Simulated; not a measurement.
# In8Ce2, r2SCAN: a self-consistent calculation at fixed positions

Program: an electronic-structure code (development build), plane waves with its own PAW datasets. The cell is a crystal's, with a point defect. It was generated, and needn't be a real material.

## Input

Lengths are in Å, energies in eV and positions fractional. Keys for the starting density, mixing and convergence are left out.

```yaml
crystal:
  lattice:
    - [4.750071, -0.015158, -0.017781]
    - [-0.015158, 4.678256, -0.142199]
    - [-0.046946, -0.375448, 12.535723]
  atoms:
    - { symbol: In, position: [0.033683, 0.528377, 0.509011] }
    - { symbol: In, position: [0.513969, 0.970408, 0.503347] }
    - { symbol: In, position: [0.515914, 0.469866, 0.303972] }
    - { symbol: In, position: [0.521936, 0.517349, 0.70042] }
    - { symbol: Ce, position: [0.989193, 0.991231, 0.320225], spin: 1.0 }
    - { symbol: Ce, position: [0.998292, 0.025659, 0.684128], spin: -1.0 }
    - { symbol: In, position: [0.000339, 0.492867, 0.114844] }
    - { symbol: In, position: [0.499882, 0.019273, 0.121025] }
    - { symbol: In, position: [0.000299, 0.492682, 0.875197] }
    - { symbol: In, position: [0.488764, 0.001156, 0.875601] }
kpoints:
  mp_grid: { grid: [4, 4, 2], shift: [0.5, 0.5, 0.5] }
magnetization:
  spin_polarized: true
scf:
  occupations: { method: fermi_dirac }
hamiltonian:
  pseudopotentials: { kind: paw }
  xc: r2scan
basis:
  ecutwfc: 500
```

## Result

- Free energy: -58077.6168 eV per cell, -5807.7617 eV per atom (its zero depends on the PAW datasets)
- Energy extrapolated to zero smearing: -58077.5001 eV per cell
- Valence electrons: 128
- k-points at the start of the run: 16
- Spin: collinear
- Total spin moment of the cell: about 0.0 μB

Electrons near each atom are the smooth valence density's integral over a sphere (radii in Å: In 1.40, Ce 1.40). The spheres may overlap, only waves up to 11 Å⁻¹ are summed, and the values aren't ionic charges. The spin moments are the program's own, from other spheres that don't overlap.

| Atom | Electrons | Spin moment, μB |
|---|---|---|
| In 1 | 11.49 | -0.01 |
| In 2 | 11.47 | 0.00 |
| In 3 | 11.46 | 0.01 |
| In 4 | 11.48 | -0.01 |
| Ce 5 | 9.33 | 0.98 |
| Ce 6 | 9.38 | -0.95 |
| In 7 | 11.37 | 0.00 |
| In 8 | 11.38 | 0.01 |
| In 9 | 11.41 | -0.01 |
| In 10 | 11.39 | -0.01 |

Long-wave Fourier components of the smooth valence density, as its integral over the cell times exp(-iG·r), in electrons:

| h k l | d, Å | Re | Im |
|---|---|---|---|
| 0 0 1 | 12.518 | -6.15 | 1.97 |
| 0 0 2 | 6.259 | -5.59 | -0.81 |
| 1 0 0 | 4.750 | -4.57 | 1.05 |
| 0 1 0 | 4.672 | -4.55 | -0.19 |
| 0 1 -1 | 4.466 | 1.99 | -3.78 |
| 1 0 -1 | 4.452 | -0.06 | -1.08 |
| 1 0 1 | 4.429 | 1.18 | 0.41 |
| 0 1 1 | 4.293 | -2.21 | -5.21 |
| 0 0 3 | 4.173 | -14.5 | -0.54 |
| 0 1 -2 | 3.857 | 5.55 | 3.61 |
| 1 0 -2 | 3.798 | 6.19 | -2.39 |
| 1 0 2 | 3.770 | 6.85 | -3.86 |
| 0 1 2 | 3.640 | 5.44 | 4.60 |
| 1 -1 0 | 3.342 | -22.4 | 0.04 |

A later search on this cell and these settings reached a state 1.7 meV per atom lower, so the state above isn't the ground state. An open f shell has many self-consistent states, and a run often ends in a higher one.
